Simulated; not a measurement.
# Mn2F6, PBE: a self-consistent calculation at fixed positions

Program: an electronic-structure code (development build), plane waves with its own PAW datasets. The cell is a known structure type with other elements put in, at an estimated volume. It was generated, and needn't be a real material.

## Input

Lengths are in Å, energies in eV and positions fractional. Keys for the starting density, mixing and convergence are left out.

```yaml
crystal:
  lattice:
    - [4.966523, 0.0, 0.0]
    - [-2.483261, 1.433714, 4.475634]
    - [2.483261, -4.301141, 0.0]
  atoms:
    - { symbol: Mn, position: [0.0, 0.0, 0.0], spin: 4.5, spin_axis: [1.0, 0.0, 0.0] }
    - { symbol: Mn, position: [0.5, 0.5, 0.5], spin: 4.5, spin_axis: [-0.5, 0.86602, 0.0] }
    - { symbol: F, position: [0.1244, 0.25, 0.75] }
    - { symbol: F, position: [0.75, 0.25, 0.3756] }
    - { symbol: F, position: [0.3756, 0.25, 0.1244] }
    - { symbol: F, position: [0.8756, 0.75, 0.25] }
    - { symbol: F, position: [0.25, 0.75, 0.6244] }
    - { symbol: F, position: [0.6244, 0.75, 0.8756] }
kpoints:
  mp_grid: { grid: [5, 4, 5], shift: [0.5, 0.5, 0.5] }
magnetization:
  noncollinear: true
  spin_orbit: false
scf:
  occupations: { method: methfessel_paxton, width: 0.2357 }
hamiltonian:
  pseudopotentials: { kind: paw }
  xc: pbe
basis:
  ecutwfc: 420
```

## Result

- Free energy: -12650.5759 eV per cell, -1581.3220 eV per atom (its zero depends on the PAW datasets)
- Energy extrapolated to zero smearing: -12650.5758 eV per cell
- Valence electrons: 72
- k-points at the start of the run: 30
- Spin: spinor wavefunctions
- Total spin moment of the cell: about (4.0, 6.9, 0.0) μB

Electrons near each atom are the smooth valence density's integral over a sphere (radii in Å: Mn 1.40, F 0.96). The spheres may overlap, only waves up to 11 Å⁻¹ are summed, and the values aren't ionic charges. The spin moments are the program's own, under a smooth weight round each atom that overlaps its neighbours', so an atom can show some of a neighbour's spin and they needn't add up to the total.

| Atom | Electrons | Spin moment (x, y, z), μB |
|---|---|---|
| Mn 1 | 15.12 | 1.77, 3.04, 0.00 |
| Mn 2 | 15.12 | 1.75, 3.05, 0.00 |
| F 3 | 6.73 | 0.22, 0.38, 0.00 |
| F 4 | 6.73 | 0.22, 0.38, 0.00 |
| F 5 | 6.73 | 0.22, 0.38, 0.00 |
| F 6 | 6.73 | 0.22, 0.38, 0.00 |
| F 7 | 6.73 | 0.22, 0.38, 0.00 |
| F 8 | 6.73 | 0.22, 0.38, 0.00 |

Long-wave Fourier components of the smooth valence density, as its integral over the cell times exp(-iG·r), in electrons:

| h k l | d, Å | Re | Im |
|---|---|---|---|
| 0 1 -1 | 3.622 | 27.1 | 0.00 |
| 1 0 1 | 3.622 | 27.1 | 0.00 |
| 1 -1 0 | 3.622 | 27.1 | 0.00 |
| 0 1 1 | 2.646 | 14.6 | 0.00 |
| 1 1 0 | 2.646 | 14.6 | 0.00 |
| 1 -2 1 | 2.646 | 14.6 | 0.00 |
| 1 -1 2 | 2.483 | 4.34 | 0.00 |
| 1 0 -1 | 2.483 | 4.34 | 0.00 |
| 2 -1 1 | 2.483 | 4.34 | 0.00 |
| 0 2 0 | 2.238 | -10.1 | 0.00 |
| 1 0 2 | 2.171 | -20.9 | 0.00 |
| 1 -2 2 | 2.171 | 20.9 | 0.00 |
| 1 -1 -1 | 2.171 | 20.9 | 0.00 |
| 1 1 -1 | 2.171 | -20.9 | 0.00 |

This state isn't known to be the ground state.
